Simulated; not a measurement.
# CrGa8N9, PBE +U: a self-consistent calculation at fixed positions

Program: an electronic-structure code (development build), plane waves with its own PAW datasets. The cell is a slab in vacuum. It was generated, and needn't be a real material.

## Input

Lengths are in Å, energies in eV and positions fractional. Keys for the starting density, mixing and convergence are left out.

```yaml
crystal:
  lattice:
    - [9.7097643, 0.0, 0.0]
    - [-4.85488215, 8.40890255, 0.0]
    - [0.0, 0.0, 12.0]
  atoms:
    - { symbol: Cr, position: [0.0, 0.0, 0.5], spin: 4.0 }
    - { symbol: Ga, position: [0.0, 0.333333333, 0.5] }
    - { symbol: Ga, position: [0.0, 0.666666667, 0.5] }
    - { symbol: Ga, position: [0.333333333, 0.0, 0.5] }
    - { symbol: Ga, position: [0.333333333, 0.333333333, 0.5] }
    - { symbol: Ga, position: [0.333333333, 0.666666667, 0.5] }
    - { symbol: Ga, position: [0.666666667, 0.0, 0.5] }
    - { symbol: Ga, position: [0.666666667, 0.333333333, 0.5] }
    - { symbol: Ga, position: [0.666666667, 0.666666667, 0.5] }
    - { symbol: "N", position: [0.111111111, 0.222222222, 0.5] }
    - { symbol: "N", position: [0.111111111, 0.555555556, 0.5] }
    - { symbol: "N", position: [0.111111111, 0.888888889, 0.5] }
    - { symbol: "N", position: [0.444444444, 0.222222222, 0.5] }
    - { symbol: "N", position: [0.444444444, 0.555555556, 0.5] }
    - { symbol: "N", position: [0.444444444, 0.888888889, 0.5] }
    - { symbol: "N", position: [0.777777778, 0.222222222, 0.5] }
    - { symbol: "N", position: [0.777777778, 0.555555556, 0.5] }
    - { symbol: "N", position: [0.777777778, 0.888888889, 0.5] }
kpoints:
  mp_grid: { grid: [2, 2, 1], shift: [0.0, 0.0, 0.0] }
magnetization:
  spin_polarized: true
scf:
  occupations: { method: fermi_dirac, width: 0.0169 }
hamiltonian:
  pseudopotentials: { kind: paw }
  xc: pbe
  hubbard:
    projectors: all-electron-ortho-atomic
    sites: [{ species: Cr, l: d, u_eff: 5.23 }]
basis:
  ecutwfc: 420
total_charge: -1
```

## Result

- Free energy: -37094.8551 eV per cell, -2060.8253 eV per atom (its zero depends on the PAW datasets)
- Energy extrapolated to zero smearing: -37094.8535 eV per cell
- Valence electrons: 164
- k-points at the start of the run: 4 (the crystal's symmetry wasn't imposed)
- Spin: collinear
- Total spin moment of the cell: about 3.9 μB

Electrons near each atom are the smooth valence density's integral over a sphere (radii in Å: Cr 1.40, Ga 1.40, N 1.02). The spheres may overlap, only waves up to 11 Å⁻¹ are summed, and the values aren't ionic charges. The spin moments are the program's own, from other spheres that don't overlap.

| Atom | Electrons | Spin moment, μB |
|---|---|---|
| Cr 1 | 14.04 | 2.65 |
| Ga 2 | 12.86 | 0.00 |
| Ga 3 | 12.87 | 0.01 |
| Ga 4 | 12.87 | 0.00 |
| Ga 5 | 12.86 | 0.00 |
| Ga 6 | 12.86 | 0.00 |
| Ga 7 | 12.87 | 0.00 |
| Ga 8 | 12.87 | 0.00 |
| Ga 9 | 12.87 | 0.01 |
| N 10 | 5.00 | -0.08 |
| N 11 | 4.98 | 0.01 |
| N 12 | 5.00 | -0.07 |
| N 13 | 4.98 | 0.00 |
| N 14 | 4.98 | 0.01 |
| N 15 | 4.98 | 0.00 |
| N 16 | 4.98 | 0.00 |
| N 17 | 4.98 | 0.01 |
| N 18 | 5.00 | -0.07 |

Eigenvalues of the Hubbard occupation matrices (spin up; spin down):

- Cr 1 3d: 0.28 0.83 0.94 0.98 0.98; 0.04 0.06 0.06 0.15 0.17

Long-wave Fourier components of the smooth valence density, as its integral over the cell times exp(-iG·r), in electrons:

| h k l | d, Å | Re | Im |
|---|---|---|---|
| 0 0 1 | 12.000 | -159 | 0.00 |
| 0 1 0 | 8.409 | 1.00 | 0.05 |
| 1 0 0 | 8.409 | 1.03 | -0.03 |
| 1 -1 0 | 8.409 | 1.03 | 0.03 |
| 0 1 1 | 6.886 | -0.93 | -0.05 |
| 0 1 -1 | 6.886 | -0.93 | -0.05 |
| 1 0 1 | 6.886 | -0.94 | 0.02 |
| 1 0 -1 | 6.886 | -0.94 | 0.02 |
| 1 -1 1 | 6.886 | -0.94 | -0.02 |
| 1 -1 -1 | 6.886 | -0.94 | -0.02 |
| 0 0 2 | 6.000 | 147 | 0.00 |
| 0 1 2 | 4.884 | 0.72 | 0.03 |
| 0 1 -2 | 4.884 | 0.72 | 0.03 |
| 1 0 2 | 4.884 | 0.73 | -0.01 |

This state isn't known to be the ground state.
